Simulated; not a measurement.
# Se2Mn2, PBE: a self-consistent calculation at fixed positions

Program: an electronic-structure code (development build), plane waves with its own PAW datasets. The cell is a known structure type with other elements put in, at an estimated volume. It was generated, and needn't be a real material.

## Input

Lengths are in Å, energies in eV and positions fractional. Keys for the starting density, mixing and convergence are left out.

```yaml
crystal:
  lattice:
    - [0.0, 2.623012, 2.623012]
    - [2.623012, 0.0, 2.623012]
    - [5.246024, 5.246024, 0.0]
  atoms:
    - { symbol: Se, position: [0.5, 0.5, 0.25] }
    - { symbol: Mn, position: [0.0, 0.0, 0.0], spin: 4.42, spin_axis: [0.0, 0.0, 1.0] }
    - { symbol: Se, position: [0.5, 0.5, 0.75] }
    - { symbol: Mn, position: [0.0, 0.0, 0.5], spin: 4.42, spin_axis: [0.86603, 0.0, -0.5] }
kpoints:
  mp_grid: { grid: [6, 6, 3], shift: [0.0, 0.0, 0.5] }
magnetization:
  noncollinear: true
  spin_orbit: false
scf:
  occupations: { method: gaussian, width: 0.0644 }
hamiltonian:
  pseudopotentials: { kind: paw }
  xc: pbe
basis:
  ecutwfc: 420
```

## Result

The moments were held by a constraint that the input above leaves out: spin_locking {"lock_directions": true}.

- Free energy: -18737.1529 eV per cell, -4684.2882 eV per atom (its zero depends on the PAW datasets)
- Energy extrapolated to zero smearing: -18737.1518 eV per cell
- Valence electrons: 62
- k-points at the start of the run: 16
- Spin: spinor wavefunctions
- Total spin moment of the cell: about (3.9, 0.0, 2.3) μB

Electrons near each atom are the smooth valence density's integral over a sphere (radii in Å: Se 1.40, Mn 1.40). The spheres may overlap, only waves up to 11 Å⁻¹ are summed, and the values aren't ionic charges. The spin moments are the program's own, under a smooth weight round each atom that overlaps its neighbours', so an atom can show some of a neighbour's spin and they needn't add up to the total.

| Atom | Electrons | Spin moment (x, y, z), μB |
|---|---|---|
| Se 1 | 15.32 | 0.08, 0.00, 0.05 |
| Mn 2 | 14.14 | 0.01, 0.00, 3.81 |
| Se 3 | 15.32 | 0.08, 0.00, 0.05 |
| Mn 4 | 14.14 | 3.31, 0.00, -1.90 |

Long-wave Fourier components of the smooth valence density, as its integral over the cell times exp(-iG·r), in electrons:

| h k l | d, Å | Re | Im |
|---|---|---|---|
| 0 0 2 | 3.029 | -1.16 | 0.00 |
| 0 1 0 | 3.029 | -1.17 | 0.00 |
| 1 0 0 | 3.029 | -1.17 | 0.00 |
| 1 1 2 | 3.029 | -1.17 | 0.00 |
| 0 1 2 | 2.623 | 38.8 | 0.00 |
| 1 0 2 | 2.623 | 38.8 | 0.00 |
| 1 1 0 | 2.623 | 38.8 | 0.00 |
| 0 1 -2 | 1.855 | 28.3 | 0.00 |
| 1 0 -2 | 1.855 | 28.3 | 0.00 |
| 1 1 4 | 1.855 | 28.3 | 0.00 |
| 1 2 2 | 1.855 | 28.3 | 0.00 |
| 1 -1 0 | 1.855 | 28.3 | 0.00 |
| 2 1 2 | 1.855 | 28.3 | 0.00 |
| 0 1 4 | 1.582 | -0.45 | 0.00 |
